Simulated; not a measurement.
# F6CdTi, PBE0: a self-consistent calculation at fixed positions

Program: an electronic-structure code (development build), plane waves with its own PAW datasets. The cell is strained, with displaced atoms. It was generated, and needn't be a real material.

## Input

Lengths are in Å, energies in eV and positions fractional. Keys for the starting density, mixing and convergence are left out.

```yaml
crystal:
  lattice:
    - [5.409323, -0.003829, -0.001028]
    - [-2.707978, 4.691833, -0.004916]
    - [-2.706674, 1.559688, 4.779248]
  atoms:
    - { symbol: F, position: [0.448659, 0.989056, 0.262667] }
    - { symbol: F, position: [0.116192, 0.293287, 0.215935] }
    - { symbol: F, position: [0.741879, 0.625996, 0.163088] }
    - { symbol: F, position: [0.572141, 0.019008, 0.774346] }
    - { symbol: F, position: [0.951444, 0.786576, 0.791724] }
    - { symbol: F, position: [0.223528, 0.388469, 0.722789] }
    - { symbol: Cd, position: [0.00042, 0.974951, 0.038801] }
    - { symbol: Ti, position: [0.548477, 0.516099, 0.505371] }
kpoints:
  mp_grid: { grid: [3, 3, 2], shift: [0, 0, 0] }
magnetization:
  spin_polarized: false
scf:
  occupations: { method: fermi_dirac, width: 0.0262 }
hamiltonian:
  pseudopotentials: { kind: paw }
  xc: pbe0
basis:
  ecutwfc: 420
```

## Result

The hybrid ran on the mesh above. Its free energy and density were then corrected to a 4×4×4 mesh, by adding the change that a PBE run showed between the two meshes.

- Free energy: -15603.6327 eV per cell, -1950.4541 eV per atom (its zero depends on the PAW datasets)
- Valence electrons: 74
- k-points at the start of the run: 10
- Spin: not polarised

Electrons near each atom are the smooth valence density's integral over a sphere (radii in Å: F 0.96, Cd 1.40, Ti 1.40). The spheres may overlap, only waves up to 11 Å⁻¹ are summed, and the values aren't ionic charges.

| Atom | Electrons |
|---|---|
| F 1 | 6.66 |
| F 2 | 6.67 |
| F 3 | 6.84 |
| F 4 | 6.64 |
| F 5 | 6.71 |
| F 6 | 6.63 |
| Cd 7 | 19.62 |
| Ti 8 | 9.83 |

Long-wave Fourier components of the smooth valence density, as the integral over the cell of the density times exp(-iG·r), in electrons:

| h k l | d, Å | Re | Im |
|---|---|---|---|
| 0 0 1 | 4.780 | 13.0 | -2.99 |
| 0 1 0 | 4.461 | 10.6 | 3.53 |
| 1 -1 -1 | 4.456 | 12.4 | 0.13 |
| 1 0 0 | 4.450 | 7.68 | 0.95 |
| 1 -1 0 | 3.926 | 24.9 | -2.14 |
| 1 0 -1 | 3.924 | 23.7 | 3.15 |
| 0 1 1 | 3.921 | 19.5 | 2.66 |
| 0 1 -1 | 2.852 | 20.1 | 5.61 |
| 1 -1 -2 | 2.847 | 17.5 | 6.42 |
| 1 0 1 | 2.845 | 21.1 | 0.89 |
| 1 -2 -1 | 2.709 | 10.9 | -2.78 |
| 1 1 0 | 2.705 | -3.02 | 2.19 |
| 2 -1 -1 | 2.705 | 4.38 | -1.04 |
| 1 -1 1 | 2.448 | 5.75 | -5.61 |

This state isn't known to be the ground state.
